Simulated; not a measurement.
# Ga4YCa, revPBE: a self-consistent calculation at fixed positions

Program: an electronic-structure code (development build), plane waves with its own PAW datasets. The cell is a known structure type with other elements put in, then strained and with its atoms displaced. It was generated, and needn't be a real material.

## Input

Lengths are in Å, energies in eV and positions fractional. Keys for the starting density, mixing and convergence are left out.

```yaml
crystal:
  lattice:
    - [4.619448, 0.013332, -0.003689]
    - [-2.298178, 3.983036, -0.00056]
    - [-0.005872, -0.00442, 7.34553]
  atoms:
    - { symbol: Ga, position: [0.676889, 0.349152, 0.209383] }
    - { symbol: Ga, position: [0.647512, 0.35447, 0.773547] }
    - { symbol: Ga, position: [0.392216, 0.754068, 0.347046] }
    - { symbol: Ga, position: [0.337708, 0.65625, 0.685907] }
    - { symbol: "Y", position: [0.034422, 0.944803, 0.993319] }
    - { symbol: Ca, position: [0.986114, 0.986718, 0.484063] }
kpoints:
  mp_grid: { grid: [5, 5, 3], shift: [0.0, 0.0, 0.0] }
magnetization:
  spin_polarized: false
scf:
  occupations: { method: gaussian, width: 0.0857 }
  lower_state_search: "off"
hamiltonian:
  pseudopotentials: { kind: paw }
  xc: revpbe
basis:
  ecutwfc: 420
```

## Result

- Free energy: -20823.3218 eV per cell, -3470.5536 eV per atom (its zero depends on the PAW datasets)
- Energy extrapolated to zero smearing: -20823.3152 eV per cell
- Valence electrons: 73
- k-points at the start of the run: 38
- Spin: not polarised

Electrons near each atom are the smooth valence density's integral over a sphere (radii in Å: Ga 1.40, Y 1.40, Ca 1.40). The spheres may overlap, only waves up to 11 Å⁻¹ are summed, and the values aren't ionic charges.

| Atom | Electrons |
|---|---|
| Ga 1 | 11.94 |
| Ga 2 | 11.97 |
| Ga 3 | 12.08 |
| Ga 4 | 12.03 |
| Y 5 | 8.80 |
| Ca 6 | 8.60 |

Long-wave Fourier components of the smooth valence density, as its integral over the cell times exp(-iG·r), in electrons:

| h k l | d, Å | Re | Im |
|---|---|---|---|
| 0 0 1 | 7.346 | -6.18 | 0.97 |
| 1 0 0 | 4.008 | -10.9 | 1.41 |
| 0 1 0 | 3.990 | -4.65 | 5.31 |
| 1 -1 0 | 3.988 | -6.02 | -5.53 |
| 0 0 2 | 3.673 | -16.1 | 2.06 |
| 1 0 -1 | 3.521 | 0.59 | 8.82 |
| 1 0 1 | 3.515 | 7.68 | 7.90 |
| 0 1 -1 | 3.508 | -1.42 | -4.47 |
| 1 -1 -1 | 3.506 | 3.54 | -17.6 |
| 0 1 1 | 3.504 | -0.44 | -16.5 |
| 1 -1 1 | 3.503 | 1.61 | -11.9 |
| 1 0 -2 | 2.710 | 21.5 | -5.57 |
| 1 0 2 | 2.705 | 24.5 | -8.15 |
| 0 1 -2 | 2.704 | 26.3 | 0.65 |

This state isn't known to be the ground state.
